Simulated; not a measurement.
# S8Cr5Tl, PBE: a self-consistent calculation at fixed positions

Program: an electronic-structure code (development build), plane waves with its own PAW datasets. The cell is a known structure type with other elements put in, then strained and with its atoms displaced. It was generated, and needn't be a real material.

## Input

Lengths are in Å, energies in eV and positions fractional. Keys for the starting density, mixing and convergence are left out.

```yaml
crystal:
  lattice:
    - [0.003442, 3.390515, -0.08514]
    - [8.624104, -1.686304, 0.146397]
    - [1.997371, 0.207055, -8.248374]
  atoms:
    - { symbol: S, position: [0.924976, 0.851128, 0.645023] }
    - { symbol: S, position: [0.011908, 0.143529, 0.350981] }
    - { symbol: Cr, position: [0.751874, 0.581616, 0.855615] }
    - { symbol: Cr, position: [0.200365, 0.392005, 0.178516] }
    - { symbol: S, position: [0.753885, 0.345376, 0.9786] }
    - { symbol: S, position: [0.371782, 0.664837, 0.988259] }
    - { symbol: Cr, position: [0.142592, 0.332315, 0.536505] }
    - { symbol: Cr, position: [0.838534, 0.656894, 0.494051] }
    - { symbol: S, position: [0.563099, 0.140442, 0.681403] }
    - { symbol: S, position: [0.439458, 0.81495, 0.339995] }
    - { symbol: S, position: [0.283693, 0.542623, 0.649549] }
    - { symbol: S, position: [0.771022, 0.504089, 0.331943] }
    - { symbol: Cr, position: [0.507128, 0.998142, 0.467457] }
    - { symbol: Tl, position: [0.996314, 0.990929, 0.990179] }
kpoints:
  mp_grid: { grid: [5, 2, 2], shift: [0.0, 0.0, 0.5] }
magnetization:
  spin_polarized: false
scf:
  occupations: { method: fermi_dirac }
  lower_state_search: "off"
hamiltonian:
  pseudopotentials: { kind: paw }
  xc: pbe
basis:
  ecutwfc: 420
```

## Result

- Free energy: -35553.0303 eV per cell, -2539.5022 eV per atom (its zero depends on the PAW datasets)
- Energy extrapolated to zero smearing: -35552.7453 eV per cell
- Valence electrons: 131
- k-points at the start of the run: 10
- Spin: not polarised

Electrons near each atom are the smooth valence density's integral over a sphere (radii in Å: S 1.32, Cr 1.40, Tl 1.40). The spheres may overlap, only waves up to 11 Å⁻¹ are summed, and the values aren't ionic charges.

| Atom | Electrons |
|---|---|
| S 1 | 5.42 |
| S 2 | 5.71 |
| Cr 3 | 14.00 |
| Cr 4 | 13.41 |
| S 5 | 5.44 |
| S 6 | 5.54 |
| Cr 7 | 13.34 |
| Cr 8 | 14.18 |
| S 9 | 5.30 |
| S 10 | 5.53 |
| S 11 | 5.70 |
| S 12 | 5.53 |
| Cr 13 | 14.20 |
| Tl 14 | 11.14 |

Long-wave Fourier components of the smooth valence density, as its integral over the cell times exp(-iG·r), in electrons:

| h k l | d, Å | Re | Im |
|---|---|---|---|
| 0 1 0 | 8.408 | -14.8 | 1.20 |
| 0 0 1 | 8.264 | -20.0 | 0.12 |
| 0 1 1 | 6.689 | -14.4 | -2.55 |
| 0 1 -1 | 5.328 | 3.05 | 1.29 |
| 0 2 0 | 4.204 | 16.7 | -1.09 |
| 0 2 1 | 4.140 | 24.0 | 2.02 |
| 0 0 2 | 4.132 | 28.6 | 5.28 |
| 0 1 2 | 4.088 | -2.90 | 8.47 |
| 0 2 -1 | 3.448 | -6.69 | 1.81 |
| 0 1 -2 | 3.418 | 23.3 | 0.76 |
| 0 2 2 | 3.345 | 22.5 | 5.94 |
| 1 -1 0 | 3.327 | 9.84 | 4.00 |
| 1 0 0 | 3.315 | 10.0 | 3.98 |
| 1 0 1 | 3.180 | -7.79 | 0.90 |

This state isn't known to be the ground state.
